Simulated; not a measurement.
# EuAs, HSE06: a self-consistent calculation at fixed positions

Program: an electronic-structure code (development build), plane waves with its own PAW datasets. The cell is a known structure type with other elements put in, at an estimated volume. It was generated, and needn't be a real material.

## Input

Lengths are in Å, energies in eV and positions fractional. Keys for the starting density, mixing and convergence are left out.

```yaml
crystal:
  lattice:
    - [0.0, 3.01981, 3.01981]
    - [3.01981, 0.0, 3.01981]
    - [3.01981, 3.01981, 0.0]
  atoms:
    - { symbol: Eu, position: [0.0, 0.0, 0.0], spin: 7.0 }
    - { symbol: As, position: [0.5, 0.5, 0.5] }
kpoints:
  mp_grid: { grid: [3, 3, 3], shift: [0, 0, 0] }
magnetization:
  spin_polarized: true
scf:
  occupations: { method: fermi_dirac }
hamiltonian:
  pseudopotentials: { kind: paw }
  xc: hse06
basis:
  ecutwfc: 420
```

## Result

The hybrid ran on the mesh above. Its free energy and density were then corrected to a 5×5×5 mesh, by adding the change that a PBE run showed between the two meshes.

- Free energy: -13628.0231 eV per cell, -6814.0115 eV per atom (its zero depends on the PAW datasets)
- Valence electrons: 32
- Spin: collinear
- Total spin moment of the cell: about 6.2 μB

Electrons near each atom are the smooth valence density's integral over a sphere (radii in Å: Eu 1.40, As 1.40). The spheres may overlap, only waves up to 11 Å⁻¹ are summed, and the values aren't ionic charges. The spin moments are the program's own, from other spheres that don't overlap.

| Atom | Electrons | Spin moment, μB |
|---|---|---|
| Eu 1 | 14.70 | 6.51 |
| As 2 | 14.13 | -0.27 |

Long-wave Fourier components of the smooth valence density, as the integral over the cell of the density times exp(-iG·r), in electrons:

| h k l | d, Å | Re | Im |
|---|---|---|---|
| 0 0 1 | 3.487 | -0.23 | 0.00 |
| 0 1 0 | 3.487 | -0.23 | 0.00 |
| 1 0 0 | 3.487 | -0.23 | 0.00 |
| 1 1 1 | 3.487 | -0.23 | 0.00 |
| 0 1 1 | 3.020 | 19.8 | 0.00 |
| 1 0 1 | 3.020 | 19.8 | 0.00 |
| 1 1 0 | 3.020 | 19.8 | 0.00 |
| 1 2 1 | 2.135 | 14.2 | 0.00 |
| 2 1 1 | 2.135 | 14.2 | 0.00 |
| 0 1 -1 | 2.135 | 14.2 | 0.00 |
| 1 0 -1 | 2.135 | 14.2 | 0.00 |
| 1 1 2 | 2.135 | 14.2 | 0.00 |
| 1 -1 0 | 2.135 | 14.2 | 0.00 |
| 0 1 2 | 1.821 | -1.32 | 0.00 |

This state isn't known to be the ground state. The atoms' spin moments are those before the correction to the finer mesh.
